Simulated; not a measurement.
# ScO4N2, r2SCAN: a self-consistent calculation at fixed positions

Program: an electronic-structure code (development build), plane waves with its own PAW datasets. The system is an isolated atom, molecule or cluster in a periodic box.

## Input

Lengths are in Å, energies in eV and positions fractional. Keys for the starting density, mixing and convergence are left out.

```yaml
crystal:
  lattice:
    - [15.117553, 0.0, 0.0]
    - [0.0, 15.117553, 0.0]
    - [0.0, 0.0, 15.117553]
  atoms:
    - { symbol: Sc, position: [0.5, 0.5, 0.5] }
    - { symbol: O, position: [0.636894025, 0.5, 0.5] }
    - { symbol: O, position: [0.5, 0.636894025, 0.5] }
    - { symbol: O, position: [0.363105975, 0.5, 0.5] }
    - { symbol: O, position: [0.5, 0.363105975, 0.5] }
    - { symbol: "N", position: [0.5, 0.5, 0.636386909] }
    - { symbol: "N", position: [0.5, 0.5, 0.363613091] }
kpoints:
  mp_grid: { grid: [1, 1, 1], shift: [0.0, 0.0, 0.0] }
magnetization:
  spin_polarized: false
scf:
  occupations: { method: fermi_dirac }
  lower_state_search: "off"
hamiltonian:
  pseudopotentials: { kind: paw }
  xc: r2scan
basis:
  ecutwfc: 500
```

## Result

- Free energy: -5155.9612 eV per cell, -736.5659 eV per atom (its zero depends on the PAW datasets)
- Energy extrapolated to zero smearing: -5155.6274 eV per cell
- Valence electrons: 45
- k-points at the start of the run: 1
- Spin: not polarised

Electrons near each atom are the smooth valence density's integral over a sphere (radii in Å: Sc 1.40, O 0.95, N 1.02). The spheres may overlap, only waves up to 11 Å⁻¹ are summed, and the values aren't ionic charges.

| Atom | Electrons |
|---|---|
| Sc 1 | 10.31 |
| O 2 | 5.23 |
| O 3 | 5.23 |
| O 4 | 5.23 |
| O 5 | 5.23 |
| N 6 | 4.11 |
| N 7 | 4.11 |

Long-wave Fourier components of the smooth valence density, as its integral over the cell times exp(-iG·r), in electrons:

| h k l | d, Å | Re | Im |
|---|---|---|---|
| 0 0 1 | 15.118 | -40.8 | 0.00 |
| 0 1 0 | 15.118 | -39.9 | 0.00 |
| 1 0 0 | 15.118 | -39.9 | 0.00 |
| 0 1 1 | 10.690 | 35.9 | 0.00 |
| 0 1 -1 | 10.690 | 35.9 | 0.00 |
| 1 0 1 | 10.690 | 35.9 | 0.00 |
| 1 0 -1 | 10.690 | 35.9 | 0.00 |
| 1 1 0 | 10.690 | 35.1 | 0.00 |
| 1 -1 0 | 10.690 | 35.1 | 0.00 |
| 1 1 1 | 8.728 | -31.2 | 0.00 |
| 1 1 -1 | 8.728 | -31.2 | 0.00 |
| 1 -1 1 | 8.728 | -31.2 | 0.00 |
| 1 -1 -1 | 8.728 | -31.2 | 0.00 |
| 0 0 2 | 7.559 | 31.4 | 0.00 |

This state isn't known to be the ground state.
